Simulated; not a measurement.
# Ge2Li2Al2, PBE: a self-consistent calculation at fixed positions

Program: an electronic-structure code (development build), plane waves with its own PAW datasets. The cell is a crystal's, with a point defect. It was generated, and needn't be a real material.

## Input

Lengths are in Å, energies in eV and positions fractional. Keys for the starting density, mixing and convergence are left out.

```yaml
crystal:
  lattice:
    - [-2.939048, 6.166766, 2.809249]
    - [3.221864, 0.005892, 3.08028]
    - [3.170386, 3.170367, 0.05737]
  atoms:
    - { symbol: Ge, position: [0.237271, 0.731483, 0.499263] }
    - { symbol: Ge, position: [0.744583, 0.263005, 0.465077] }
    - { symbol: Li, position: [0.387829, 0.185925, 0.724387] }
    - { symbol: Al, position: [0.848738, 0.627594, 0.676358] }
    - { symbol: Al, position: [0.122604, 0.297456, 0.269233] }
    - { symbol: Li, position: [0.633259, 0.868748, 0.255971] }
kpoints:
  mp_grid: { grid: [3, 5, 5], shift: [0.0, 0.5, 0.5] }
magnetization:
  spin_polarized: false
scf:
  occupations: { method: fermi_dirac }
  lower_state_search: "off"
hamiltonian:
  pseudopotentials: { kind: paw }
  xc: pbe
basis:
  ecutwfc: 420
```

## Result

- Free energy: -10075.0707 eV per cell, -1679.1785 eV per atom (its zero depends on the PAW datasets)
- Energy extrapolated to zero smearing: -10075.0449 eV per cell
- Valence electrons: 40
- k-points at the start of the run: 38
- Spin: not polarised

Electrons near each atom are the smooth valence density's integral over a sphere (radii in Å: Ge 1.40, Li 1.40, Al 1.40). The spheres may overlap, only waves up to 11 Å⁻¹ are summed, and the values aren't ionic charges.

| Atom | Electrons |
|---|---|
| Ge 1 | 13.03 |
| Ge 2 | 13.10 |
| Li 3 | 2.78 |
| Al 4 | 2.00 |
| Al 5 | 1.99 |
| Li 6 | 2.80 |

Long-wave Fourier components of the smooth valence density, as the integral over the cell of the density times exp(-iG·r), in electrons:

| h k l | d, Å | Re | Im |
|---|---|---|---|
| 1 0 0 | 6.824 | -0.35 | 0.51 |
| 0 1 1 | 3.838 | 1.78 | -0.92 |
| 1 0 1 | 3.787 | 3.22 | -0.19 |
| 0 1 0 | 3.702 | -0.87 | -0.64 |
| 1 1 1 | 3.628 | -21.4 | -3.80 |
| 1 -1 0 | 3.624 | -20.0 | -0.86 |
| 0 0 1 | 3.537 | -21.8 | -2.48 |
| 2 0 0 | 3.412 | -20.7 | -2.44 |
| 2 0 1 | 3.124 | 14.7 | 4.39 |
| 1 -1 -1 | 3.120 | 15.0 | -1.24 |
| 1 1 0 | 2.979 | 14.8 | 2.00 |
| 2 -1 0 | 2.859 | -1.26 | -0.12 |
| 2 1 1 | 2.806 | -2.35 | 0.69 |
| 1 0 -1 | 2.741 | -4.31 | 0.33 |

This state isn't known to be the ground state.
